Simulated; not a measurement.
# Ag3Tm3Ge3, PBE: a self-consistent calculation at fixed positions

Program: an electronic-structure code (development build), plane waves with its own PAW datasets. The cell is a known structure type with other elements put in, then strained and with its atoms displaced. It was generated, and needn't be a real material.

## Input

Lengths are in Å, energies in eV and positions fractional. Keys for the starting density, mixing and convergence are left out.

```yaml
crystal:
  lattice:
    - [3.56508, 5.996071, 0.084707]
    - [-3.410433, 5.906785, 0.054462]
    - [0.017881, 0.047503, 4.294964]
  atoms:
    - { symbol: Ag, position: [0.363047, 0.294987, 0.505443] }
    - { symbol: Ag, position: [0.691597, 0.621113, 0.464893] }
    - { symbol: Ag, position: [0.989421, 0.038239, 0.987235] }
    - { symbol: Tm, position: [0.607512, 0.379825, 0.992125] }
    - { symbol: Tm, position: [0.428408, 0.004803, 0.961515] }
    - { symbol: Tm, position: [0.987199, 0.566403, 0.018507] }
    - { symbol: Ge, position: [0.247878, 0.720685, 0.486127] }
    - { symbol: Ge, position: [0.773428, 0.968975, 0.511765] }
    - { symbol: Ge, position: [0.988299, 0.256064, 0.499005] }
kpoints:
  mp_grid: { grid: [3, 3, 4], shift: [0.5, 0.5, 0.5] }
magnetization:
  spin_polarized: false
scf:
  occupations: { method: fermi_dirac }
  lower_state_search: "off"
hamiltonian:
  pseudopotentials: { kind: paw }
  xc: pbe
basis:
  ecutwfc: 420
```

## Result

- Free energy: -74392.3566 eV per cell, -8265.8174 eV per atom (its zero depends on the PAW datasets)
- Energy extrapolated to zero smearing: -74391.7873 eV per cell
- Valence electrons: 168
- k-points at the start of the run: 18
- Spin: not polarised

Electrons near each atom are the smooth valence density's integral over a sphere (radii in Å: Ag 1.40, Tm 1.40, Ge 1.40). The spheres may overlap, only waves up to 11 Å⁻¹ are summed, and the values aren't ionic charges.

| Atom | Electrons |
|---|---|
| Ag 1 | 18.35 |
| Ag 2 | 18.41 |
| Ag 3 | 18.30 |
| Tm 4 | 21.06 |
| Tm 5 | 20.95 |
| Tm 6 | 20.97 |
| Ge 7 | 12.81 |
| Ge 8 | 12.97 |
| Ge 9 | 13.19 |

Long-wave Fourier components of the smooth valence density, as its integral over the cell times exp(-iG·r), in electrons:

| h k l | d, Å | Re | Im |
|---|---|---|---|
| 1 0 0 | 6.085 | 0.29 | 10.5 |
| 0 1 0 | 5.950 | -4.19 | -12.8 |
| 1 1 0 | 5.949 | -4.54 | -1.87 |
| 0 0 1 | 4.294 | 5.94 | 1.39 |
| 1 0 1 | 3.539 | 7.26 | -1.45 |
| 1 1 1 | 3.520 | 0.81 | -3.28 |
| 0 1 1 | 3.489 | 12.9 | 2.95 |
| 1 -1 0 | 3.487 | 2.65 | -18.4 |
| 2 1 0 | 3.486 | 14.8 | 3.56 |
| 1 0 -1 | 3.478 | 1.43 | 7.37 |
| 0 1 -1 | 3.475 | 2.81 | -15.8 |
| 1 1 -1 | 3.445 | 3.66 | -3.34 |
| 1 2 0 | 3.410 | 6.83 | -6.73 |
| 2 0 0 | 3.042 | 20.8 | 9.28 |

This state isn't known to be the ground state.
